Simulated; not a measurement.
# Pb4Fe3O8Cl, PBE: a self-consistent calculation at fixed positions

Program: an electronic-structure code (development build), plane waves with its own PAW datasets. The cell is strained, with displaced atoms. It was generated, and needn't be a real material.

## Input

Lengths are in Å, energies in eV and positions fractional. Keys for the starting density, mixing and convergence are left out.

```yaml
crystal:
  lattice:
    - [3.874817, 0.12365, 0.015639]
    - [0.12365, 3.77526, -0.02278]
    - [0.061078, -0.088969, 15.299241]
  atoms:
    - { symbol: Pb, position: [0.997536, 0.990123, 0.000394] }
    - { symbol: Pb, position: [0.999379, 0.007747, 0.237138] }
    - { symbol: Pb, position: [0.998622, 0.999209, 0.497432] }
    - { symbol: Pb, position: [0.998731, 0.996201, 0.744759] }
    - { symbol: Fe, position: [0.502747, 0.49859, 0.364609] }
    - { symbol: Fe, position: [0.497895, 0.504288, 0.617261] }
    - { symbol: Fe, position: [0.496369, 0.509008, 0.869334] }
    - { symbol: O, position: [0.505464, 0.997921, 0.339035] }
    - { symbol: O, position: [0.006972, 0.499668, 0.342749] }
    - { symbol: O, position: [0.503604, 0.487154, 0.477815] }
    - { symbol: O, position: [0.509002, 0.999279, 0.604885] }
    - { symbol: O, position: [0.990696, 0.508424, 0.60686] }
    - { symbol: O, position: [0.495876, 0.507825, 0.74769] }
    - { symbol: O, position: [0.506354, 0.999052, 0.913424] }
    - { symbol: O, position: [0.996581, 0.506617, 0.912943] }
    - { symbol: Cl, position: [0.49385, 0.500455, 0.119536] }
kpoints:
  mp_grid: { grid: [5, 5, 2], shift: [0.0, 0.5, 0.0] }
magnetization:
  spin_polarized: false
scf:
  occupations: { method: fermi_dirac }
  lower_state_search: "off"
hamiltonian:
  pseudopotentials: { kind: paw }
  xc: pbe
basis:
  ecutwfc: 420
```

## Result

- Free energy: -66680.9609 eV per cell, -4167.5601 eV per atom (its zero depends on the PAW datasets)
- Energy extrapolated to zero smearing: -66680.6723 eV per cell
- Valence electrons: 159
- k-points at the start of the run: 26
- Spin: not polarised

Electrons near each atom are the smooth valence density's integral over a sphere (radii in Å: Pb 1.40, Fe 1.40, O 0.95, Cl 1.28). The spheres may overlap, only waves up to 11 Å⁻¹ are summed, and the values aren't ionic charges.

| Atom | Electrons |
|---|---|
| Pb 1 | 11.99 |
| Pb 2 | 11.86 |
| Pb 3 | 11.84 |
| Pb 4 | 11.76 |
| Fe 5 | 16.78 |
| Fe 6 | 16.55 |
| Fe 7 | 16.14 |
| O 8 | 5.64 |
| O 9 | 5.62 |
| O 10 | 5.66 |
| O 11 | 5.67 |
| O 12 | 5.65 |
| O 13 | 5.63 |
| O 14 | 5.63 |
| O 15 | 5.63 |
| Cl 16 | 6.20 |

Long-wave Fourier components of the smooth valence density, as its integral over the cell times exp(-iG·r), in electrons:

| h k l | d, Å | Re | Im |
|---|---|---|---|
| 0 0 1 | 15.298 | -17.3 | 14.0 |
| 0 0 2 | 7.649 | 2.22 | 17.0 |
| 0 0 3 | 5.099 | 13.8 | 18.6 |
| 1 0 0 | 3.869 | -16.0 | 0.73 |
| 0 0 4 | 3.825 | -18.0 | -4.63 |
| 0 1 0 | 3.769 | -16.0 | 1.75 |
| 1 0 1 | 3.758 | 11.1 | -10.1 |
| 1 0 -1 | 3.743 | 11.2 | 8.99 |
| 0 1 -1 | 3.670 | 13.2 | 10.8 |
| 0 1 1 | 3.649 | 9.17 | -8.62 |
| 1 0 2 | 3.464 | 1.48 | -10.2 |
| 1 0 -2 | 3.440 | 1.38 | 11.3 |
| 0 1 -2 | 3.397 | 1.47 | 11.1 |
| 0 1 2 | 3.365 | 1.14 | -10.5 |

This state isn't known to be the ground state.
